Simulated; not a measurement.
# Gd6N2In2, r2SCAN: a self-consistent calculation at fixed positions

Program: an electronic-structure code (development build), plane waves with its own PAW datasets. The cell is strained, with displaced atoms. It was generated, and needn't be a real material.

## Input

Lengths are in Å, energies in eV and positions fractional. Keys for the starting density, mixing and convergence are left out.

```yaml
crystal:
  lattice:
    - [4.823884, 0.019676, -4.726799]
    - [-0.012841, 4.843348, -0.032517]
    - [4.918784, -0.045359, 4.821699]
  atoms:
    - { symbol: Gd, position: [0.248762, 0.495248, 0.254245], spin: 7.0 }
    - { symbol: Gd, position: [0.743034, 0.497985, 0.766172], spin: 7.0 }
    - { symbol: Gd, position: [0.243221, 0.492493, 0.745432], spin: 7.0 }
    - { symbol: Gd, position: [0.763191, 0.498854, 0.258908], spin: 7.0 }
    - { symbol: Gd, position: [0.002564, 0.010879, 0.485833], spin: 7.0 }
    - { symbol: Gd, position: [0.494534, 0.991173, 0.995799], spin: 7.0 }
    - { symbol: "N", position: [0.005358, 0.498445, 0.494557], spin: 0.0 }
    - { symbol: "N", position: [0.500864, 0.502728, 0.003983], spin: 0.0 }
    - { symbol: In, position: [0.998981, 0.994735, 0.003337], spin: 0.0 }
    - { symbol: In, position: [0.510906, 0.987686, 0.507012], spin: 0.0 }
kpoints:
  mp_grid: { grid: [3, 4, 3], shift: [0.0, 0.5, 0.0] }
magnetization:
  spin_polarized: true
scf:
  occupations: { method: fermi_dirac }
hamiltonian:
  pseudopotentials: { kind: paw }
  xc: r2scan
basis:
  ecutwfc: 500
```

## Result

- Free energy: -68081.1424 eV per cell, -6808.1142 eV per atom (its zero depends on the PAW datasets)
- Energy extrapolated to zero smearing: -68081.0900 eV per cell
- Valence electrons: 144
- k-points at the start of the run: 18
- Spin: collinear
- Total spin moment of the cell: about 43.8 μB

Electrons near each atom are the smooth valence density's integral over a sphere (radii in Å: Gd 1.40, N 1.02, In 1.40). The spheres may overlap, only waves up to 11 Å⁻¹ are summed, and the values aren't ionic charges. The spin moments are the program's own, from other spheres that don't overlap.

| Atom | Electrons | Spin moment, μB |
|---|---|---|
| Gd 1 | 15.84 | 6.95 |
| Gd 2 | 15.82 | 6.95 |
| Gd 3 | 15.78 | 7.00 |
| Gd 4 | 15.81 | 6.96 |
| Gd 5 | 15.81 | 6.99 |
| Gd 6 | 15.79 | 6.98 |
| N 7 | 4.95 | -0.15 |
| N 8 | 4.92 | -0.16 |
| In 9 | 11.59 | -0.17 |
| In 10 | 11.58 | -0.17 |

Long-wave Fourier components of the smooth valence density, as its integral over the cell times exp(-iG·r), in electrons:

| h k l | d, Å | Re | Im |
|---|---|---|---|
| 0 0 1 | 6.886 | -0.09 | -1.07 |
| 1 0 0 | 6.752 | 1.44 | -0.12 |
| 1 0 1 | 4.871 | -16.3 | -2.96 |
| 0 1 0 | 4.843 | -16.2 | -0.36 |
| 1 0 -1 | 4.773 | -16.1 | 4.32 |
| 0 1 -1 | 3.986 | 0.04 | 1.57 |
| 1 1 0 | 3.947 | -1.86 | -1.94 |
| 0 1 1 | 3.937 | 0.37 | 1.03 |
| 1 -1 0 | 3.924 | -0.31 | 2.33 |
| 0 0 2 | 3.443 | 1.72 | 5.21 |
| 1 -1 1 | 3.443 | 1.71 | -3.76 |
| 1 1 1 | 3.425 | 1.90 | -1.91 |
| 1 1 -1 | 3.423 | 1.94 | -0.09 |
| 1 -1 -1 | 3.377 | 1.64 | -2.44 |

This state isn't known to be the ground state.
